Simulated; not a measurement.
# NaF11Zr2Tl, a composed functional: a self-consistent calculation at fixed positions

Program: an electronic-structure code (development build), plane waves with its own PAW datasets. The cell is a known structure type with other elements put in, at an estimated volume. It was generated, and needn't be a real material.

## Input

Lengths are in Å, energies in eV and positions fractional. Keys for the starting density, mixing and convergence are left out.

```yaml
crystal:
  lattice:
    - [5.891142, -2.02732, 5.071644]
    - [-0.819334, 5.844685, 0.0]
    - [-2.233381, -2.02732, 5.071644]
  atoms:
    - { symbol: Na, position: [0.0, 0.0, 0.0] }
    - { symbol: F, position: [0.3479, 0.7396, 0.2608] }
    - { symbol: F, position: [0.6521, 0.2604, 0.7392] }
    - { symbol: F, position: [0.5, 0.5, 0.5] }
    - { symbol: F, position: [0.6985, 0.2033, 0.2204] }
    - { symbol: F, position: [0.3015, 0.7967, 0.7796] }
    - { symbol: Zr, position: [0.2313, 0.4993, 0.5007] }
    - { symbol: Zr, position: [0.7687, 0.5007, 0.4993] }
    - { symbol: Tl, position: [0.5, 0.0, 0.0] }
    - { symbol: F, position: [0.9998, 0.3344, 0.3351] }
    - { symbol: F, position: [0.0002, 0.6656, 0.6649] }
    - { symbol: F, position: [0.3011, 0.2207, 0.2026] }
    - { symbol: F, position: [0.6989, 0.7793, 0.7974] }
    - { symbol: F, position: [0.1098, 0.2662, 0.7336] }
    - { symbol: F, position: [0.8902, 0.7338, 0.2664] }
kpoints:
  mp_grid: { grid: [3, 4, 4], shift: [0.5, 0.0, 0.0] }
magnetization:
  spin_polarized: false
scf:
  occupations: { method: fermi_dirac }
  lower_state_search: "off"
hamiltonian:
  pseudopotentials: { kind: paw }
  xc: { exchange: pbe, correlation: pbe }
basis:
  ecutwfc: 420
```

## Result

- Free energy: -30207.0527 eV per cell, -2013.8035 eV per atom (its zero depends on the PAW datasets)
- Energy extrapolated to zero smearing: -30207.0048 eV per cell
- Valence electrons: 123
- k-points at the start of the run: 26
- Spin: not polarised

Electrons near each atom are the smooth valence density's integral over a sphere (radii in Å: Na 1.40, F 0.96, Zr 1.40, Tl 1.40). The spheres may overlap, only waves up to 11 Å⁻¹ are summed, and the values aren't ionic charges.

| Atom | Electrons |
|---|---|
| Na 1 | 8.26 |
| F 2 | 6.73 |
| F 3 | 6.73 |
| F 4 | 6.74 |
| F 5 | 6.72 |
| F 6 | 6.72 |
| Zr 7 | 10.17 |
| Zr 8 | 10.17 |
| Tl 9 | 11.32 |
| F 10 | 6.74 |
| F 11 | 6.74 |
| F 12 | 6.72 |
| F 13 | 6.72 |
| F 14 | 6.72 |
| F 15 | 6.72 |

Long-wave Fourier components of the smooth valence density, as its integral over the cell times exp(-iG·r), in electrons:

| h k l | d, Å | Re | Im |
|---|---|---|---|
| 1 0 0 | 7.221 | 0.20 | 0.00 |
| 0 1 0 | 5.427 | -8.94 | 0.00 |
| 0 0 1 | 5.426 | -8.96 | 0.00 |
| 1 -1 0 | 5.072 | -8.73 | 0.00 |
| 1 0 1 | 5.072 | -8.78 | 0.00 |
| 1 -1 1 | 4.670 | -1.80 | 0.00 |
| 0 1 -1 | 4.256 | 51.0 | 0.00 |
| 1 1 0 | 3.852 | -3.53 | 0.00 |
| 1 0 -1 | 3.852 | -3.61 | 0.00 |
| 2 -1 1 | 3.655 | -3.03 | 0.00 |
| 2 0 0 | 3.610 | -1.03 | 0.00 |
| 0 1 1 | 3.522 | 31.2 | 0.00 |
| 2 -1 0 | 3.489 | 34.1 | 0.00 |
| 2 0 1 | 3.489 | 34.0 | 0.00 |

This state isn't known to be the ground state.
